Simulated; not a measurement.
# Ge2Ti2Tb2, r2SCAN: a self-consistent calculation at fixed positions

Program: an electronic-structure code (development build), plane waves with its own PAW datasets. The cell is a known structure type with other elements put in, at an estimated volume. It was generated, and needn't be a real material.

## Input

Lengths are in Å, energies in eV and positions fractional. Keys for the starting density, mixing and convergence are left out.

```yaml
crystal:
  lattice:
    - [0.0, 4.02703157, 0.0]
    - [4.02703157, 0.0, 0.0]
    - [2.01351578, 2.01351578, -7.58760859]
  atoms:
    - { symbol: Ge, position: [0.136, 0.136, 0.728] }
    - { symbol: Ge, position: [0.864, 0.864, 0.272] }
    - { symbol: Ti, position: [0.5, 0.0, 0.0] }
    - { symbol: Ti, position: [0.0, 0.5, 0.0] }
    - { symbol: Tb, position: [0.333, 0.333, 0.334] }
    - { symbol: Tb, position: [0.667, 0.667, 0.666] }
kpoints:
  mp_grid: { grid: [5, 5, 3], shift: [0.0, 0.0, 0.5] }
magnetization:
  spin_polarized: true
scf:
  occupations: { method: fermi_dirac, width: 0.0305 }
hamiltonian:
  pseudopotentials: { kind: paw }
  xc: r2scan
basis:
  ecutwfc: 500
```

## Result

- Free energy: -33532.8302 eV per cell, -5588.8050 eV per atom (its zero depends on the PAW datasets)
- Energy extrapolated to zero smearing: -33532.8268 eV per cell
- Valence electrons: 90
- k-points at the start of the run: 24
- Spin: collinear
- Total spin moment of the cell: about 16.0 μB

Electrons near each atom are the smooth valence density's integral over a sphere (radii in Å: Ge 1.40, Ti 1.40, Tb 1.40). The spheres may overlap, only waves up to 11 Å⁻¹ are summed, and the values aren't ionic charges. The spin moments are the program's own, from other spheres that don't overlap.

| Atom | Electrons | Spin moment, μB |
|---|---|---|
| Ge 1 | 13.22 | -0.12 |
| Ge 2 | 13.22 | -0.12 |
| Ti 3 | 10.81 | 1.20 |
| Ti 4 | 10.81 | 1.20 |
| Tb 5 | 16.78 | 6.19 |
| Tb 6 | 16.78 | 6.19 |

Long-wave Fourier components of the smooth valence density, as its integral over the cell times exp(-iG·r), in electrons:

| h k l | d, Å | Re | Im |
|---|---|---|---|
| 0 0 1 | 7.588 | 0.91 | 0.00 |
| 0 1 0 | 3.892 | 0.89 | 0.00 |
| 0 1 1 | 3.892 | 0.89 | 0.00 |
| 1 0 0 | 3.892 | 0.89 | 0.00 |
| 1 0 1 | 3.892 | 0.89 | 0.00 |
| 0 0 2 | 3.794 | -17.4 | 0.00 |
| 0 1 2 | 3.151 | 6.96 | 0.00 |
| 0 1 -1 | 3.151 | 6.96 | 0.00 |
| 1 0 2 | 3.151 | 6.96 | 0.00 |
| 1 0 -1 | 3.151 | 6.96 | 0.00 |
| 1 1 1 | 2.848 | 27.0 | 0.00 |
| 1 -1 0 | 2.848 | 27.0 | 0.00 |
| 1 1 0 | 2.666 | -26.0 | 0.00 |
| 1 1 2 | 2.666 | -26.0 | 0.00 |

This state isn't known to be the ground state. An open f shell has many self-consistent states, and a run often ends in a higher one.
